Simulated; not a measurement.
# Si2Pt3Pb2, a composed functional: a self-consistent calculation at fixed positions

Program: an electronic-structure code (development build), plane waves with its own PAW datasets. The cell is a crystal's, with a point defect. It was generated, and needn't be a real material.

## Input

Lengths are in Å, energies in eV and positions fractional. Keys for the starting density, mixing and convergence are left out.

```yaml
crystal:
  lattice:
    - [4.097909, -0.006134, 0.021708]
    - [2.062411, -8.949347, 0.099268]
    - [-0.021849, 0.040567, -4.104407]
  atoms:
    - { symbol: Si, position: [0.307931, 0.362519, 0.739609] }
    - { symbol: Si, position: [0.688408, 0.640334, 0.266581] }
    - { symbol: Pt, position: [0.769533, 0.50607, 0.741145] }
    - { symbol: Pb, position: [0.099645, 0.803797, 0.739858] }
    - { symbol: Pb, position: [0.902855, 0.196864, 0.242091] }
    - { symbol: Pt, position: [0.458027, 0.091819, 0.739665] }
    - { symbol: Pt, position: [0.552532, 0.905127, 0.263245] }
kpoints:
  mp_grid: { grid: [5, 2, 5], shift: [0.0, 0.5, 0.0] }
magnetization:
  spin_polarized: false
scf:
  occupations: { method: methfessel_paxton, width: 0.0201 }
  lower_state_search: "off"
hamiltonian:
  pseudopotentials: { kind: paw }
  xc: { exchange: slater, correlation: lda }
basis:
  ecutwfc: 420
```

## Result

- Free energy: -61157.8119 eV per cell, -8736.8303 eV per atom (its zero depends on the PAW datasets)
- Energy extrapolated to zero smearing: -61157.8118 eV per cell
- Valence electrons: 90
- k-points at the start of the run: 25
- Spin: not polarised

Electrons near each atom are the smooth valence density's integral over a sphere (radii in Å: Si 1.40, Pt 1.40, Pb 1.40). The spheres may overlap, only waves up to 11 Å⁻¹ are summed, and the values aren't ionic charges.

| Atom | Electrons |
|---|---|
| Si 1 | 3.41 |
| Si 2 | 3.52 |
| Pt 3 | 17.21 |
| Pb 4 | 11.97 |
| Pb 5 | 11.96 |
| Pt 6 | 17.04 |
| Pt 7 | 17.07 |

Long-wave Fourier components of the smooth valence density, as its integral over the cell times exp(-iG·r), in electrons:

| h k l | d, Å | Re | Im |
|---|---|---|---|
| 0 1 0 | 8.945 | 15.3 | 0.94 |
| 0 2 0 | 4.473 | 8.37 | -0.79 |
| 0 0 1 | 4.104 | -3.25 | 13.6 |
| 1 1 0 | 3.997 | -14.1 | -12.8 |
| 1 0 0 | 3.992 | -9.82 | 14.0 |
| 0 1 -1 | 3.758 | 0.01 | 11.5 |
| 0 1 1 | 3.702 | -1.47 | -13.8 |
| 1 2 0 | 3.382 | -14.9 | 12.0 |
| 1 -1 0 | 3.373 | -18.2 | -11.2 |
| 0 2 -1 | 3.054 | -10.8 | -12.0 |
| 0 2 1 | 2.994 | 8.51 | 10.6 |
| 0 3 0 | 2.982 | -25.9 | 1.14 |
| 1 1 -1 | 2.885 | 7.14 | 1.67 |
| 1 0 -1 | 2.870 | -4.34 | -1.30 |

This state isn't known to be the ground state.
